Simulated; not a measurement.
# P2Co2Nb8, PBE: a self-consistent calculation at fixed positions

Program: an electronic-structure code (development build), plane waves with its own PAW datasets. The cell is strained, with displaced atoms. It was generated, and needn't be a real material.

## Input

Lengths are in Å, energies in eV and positions fractional. Keys for the starting density, mixing and convergence are left out.

```yaml
crystal:
  lattice:
    - [6.139319, 0.008731, 0.02744]
    - [0.008731, 6.038066, 0.141969]
    - [0.022408, 0.115933, 4.979959]
  atoms:
    - { symbol: P, position: [0.512493, 0.530822, 0.250108] }
    - { symbol: P, position: [0.513724, 0.50286, 0.746908] }
    - { symbol: Co, position: [0.996223, 0.996854, 0.257891] }
    - { symbol: Co, position: [0.004058, 0.998203, 0.78627] }
    - { symbol: Nb, position: [0.172933, 0.651315, 0.010961] }
    - { symbol: Nb, position: [0.316464, 0.165643, 0.015068] }
    - { symbol: Nb, position: [0.816705, 0.32215, 0.009262] }
    - { symbol: Nb, position: [0.645628, 0.828814, 0.977908] }
    - { symbol: Nb, position: [0.159259, 0.329341, 0.518659] }
    - { symbol: Nb, position: [0.334868, 0.847147, 0.496829] }
    - { symbol: Nb, position: [0.84249, 0.666217, 0.509241] }
    - { symbol: Nb, position: [0.669121, 0.164429, 0.481487] }
kpoints:
  mp_grid: { grid: [3, 3, 4], shift: [0.5, 0.0, 0.0] }
magnetization:
  spin_polarized: false
scf:
  occupations: { method: fermi_dirac }
  lower_state_search: "off"
hamiltonian:
  pseudopotentials: { kind: paw }
  xc: pbe
basis:
  ecutwfc: 420
```

## Result

- Free energy: -48186.4402 eV per cell, -4015.5367 eV per atom (its zero depends on the PAW datasets)
- Energy extrapolated to zero smearing: -48186.2591 eV per cell
- Valence electrons: 148
- k-points at the start of the run: 19
- Spin: not polarised

Electrons near each atom are the smooth valence density's integral over a sphere (radii in Å: P 1.39, Co 1.39, Nb 1.40). The spheres may overlap, only waves up to 11 Å⁻¹ are summed, and the values aren't ionic charges.

| Atom | Electrons |
|---|---|
| P 1 | 5.36 |
| P 2 | 5.31 |
| Co 3 | 17.40 |
| Co 4 | 17.35 |
| Nb 5 | 11.50 |
| Nb 6 | 11.52 |
| Nb 7 | 11.61 |
| Nb 8 | 11.63 |
| Nb 9 | 11.47 |
| Nb 10 | 11.51 |
| Nb 11 | 11.53 |
| Nb 12 | 11.52 |

Long-wave Fourier components of the smooth valence density, as its integral over the cell times exp(-iG·r), in electrons:

| h k l | d, Å | Re | Im |
|---|---|---|---|
| 1 0 0 | 6.139 | 23.1 | -0.31 |
| 0 1 0 | 6.033 | 24.5 | -0.01 |
| 0 0 1 | 4.976 | 2.61 | -0.82 |
| 1 1 0 | 4.309 | 16.8 | -2.68 |
| 1 -1 0 | 4.298 | 15.9 | 0.95 |
| 0 1 1 | 3.930 | -0.18 | -1.28 |
| 1 0 1 | 3.882 | 0.60 | -0.78 |
| 1 0 -1 | 3.849 | 0.47 | -1.15 |
| 0 1 -1 | 3.753 | 2.62 | 0.78 |
| 1 1 1 | 3.323 | 5.11 | -3.63 |
| 1 -1 -1 | 3.297 | 3.70 | -0.37 |
| 1 -1 1 | 3.210 | 1.88 | 4.12 |
| 1 1 -1 | 3.195 | 2.46 | 2.18 |
| 2 0 0 | 3.070 | 1.29 | -2.63 |

This state isn't known to be the ground state.
